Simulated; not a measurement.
# Nb2Pd6, HSE06: a self-consistent calculation at fixed positions

Program: an electronic-structure code (development build), plane waves with its own PAW datasets. The cell is strained, with displaced atoms. It was generated, and needn't be a real material.

## Input

Lengths are in Å, energies in eV and positions fractional. Keys for the starting density, mixing and convergence are left out.

```yaml
crystal:
  lattice:
    - [-1.915172, 1.905234, 3.868577]
    - [3.820368, 0.017301, -0.013427]
    - [1.949775, 5.7311, -3.859124]
  atoms:
    - { symbol: Nb, position: [0.016352, 0.994955, 0.998537] }
    - { symbol: Nb, position: [0.479837, 0.978101, 0.505749] }
    - { symbol: Pd, position: [0.107878, 0.260377, 0.642161] }
    - { symbol: Pd, position: [0.632861, 0.301855, 0.128933] }
    - { symbol: Pd, position: [0.363508, 0.704946, 0.894208] }
    - { symbol: Pd, position: [0.86378, 0.782516, 0.366943] }
    - { symbol: Pd, position: [0.25383, 0.5206, 0.258507] }
    - { symbol: Pd, position: [0.735197, 0.508597, 0.747123] }
kpoints:
  mp_grid: { grid: [3, 3, 2], shift: [0, 0, 0] }
magnetization:
  spin_polarized: false
scf:
  occupations: { method: cold, width: 0.0471 }
hamiltonian:
  pseudopotentials: { kind: paw }
  xc: hse06
basis:
  ecutwfc: 420
```

## Result

The hybrid ran on the mesh above. Its free energy and density were then corrected to a 4×5×3 mesh, by adding the change that a PBE run showed between the two meshes.

- Free energy: -50962.9156 eV per cell, -6370.3645 eV per atom (its zero depends on the PAW datasets)
- Valence electrons: 134
- k-points at the start of the run: 10
- Spin: not polarised

Electrons near each atom are the smooth valence density's integral over a sphere (radii in Å: Nb 1.40, Pd 1.40). The spheres may overlap, only waves up to 11 Å⁻¹ are summed, and the values aren't ionic charges.

| Atom | Electrons |
|---|---|
| Nb 1 | 11.48 |
| Nb 2 | 11.36 |
| Pd 3 | 17.75 |
| Pd 4 | 17.80 |
| Pd 5 | 17.83 |
| Pd 6 | 17.71 |
| Pd 7 | 17.78 |
| Pd 8 | 17.73 |

Long-wave Fourier components of the smooth valence density, as its integral over the cell times exp(-iG·r), in electrons:

| h k l | d, Å | Re | Im |
|---|---|---|---|
| 0 0 1 | 6.838 | 1.78 | -0.63 |
| 1 0 0 | 4.272 | -0.08 | -0.50 |
| 1 0 -1 | 3.859 | -10.2 | -3.66 |
| 1 -1 -1 | 3.433 | -4.49 | -3.93 |
| 1 0 1 | 3.426 | -8.44 | -0.39 |
| 0 0 2 | 3.419 | -11.9 | 0.37 |
| 0 1 0 | 3.414 | -16.2 | 3.59 |
| 0 1 1 | 3.344 | -2.02 | -1.56 |
| 1 -1 0 | 3.329 | 5.72 | 2.86 |
| 1 -1 -2 | 2.860 | 2.03 | -2.83 |
| 1 0 -2 | 2.860 | -5.47 | -3.03 |
| 0 1 -1 | 2.829 | -8.42 | 1.42 |
| 0 1 2 | 2.713 | -8.59 | 5.55 |
| 1 -1 1 | 2.688 | -8.21 | -1.99 |

This state isn't known to be the ground state.
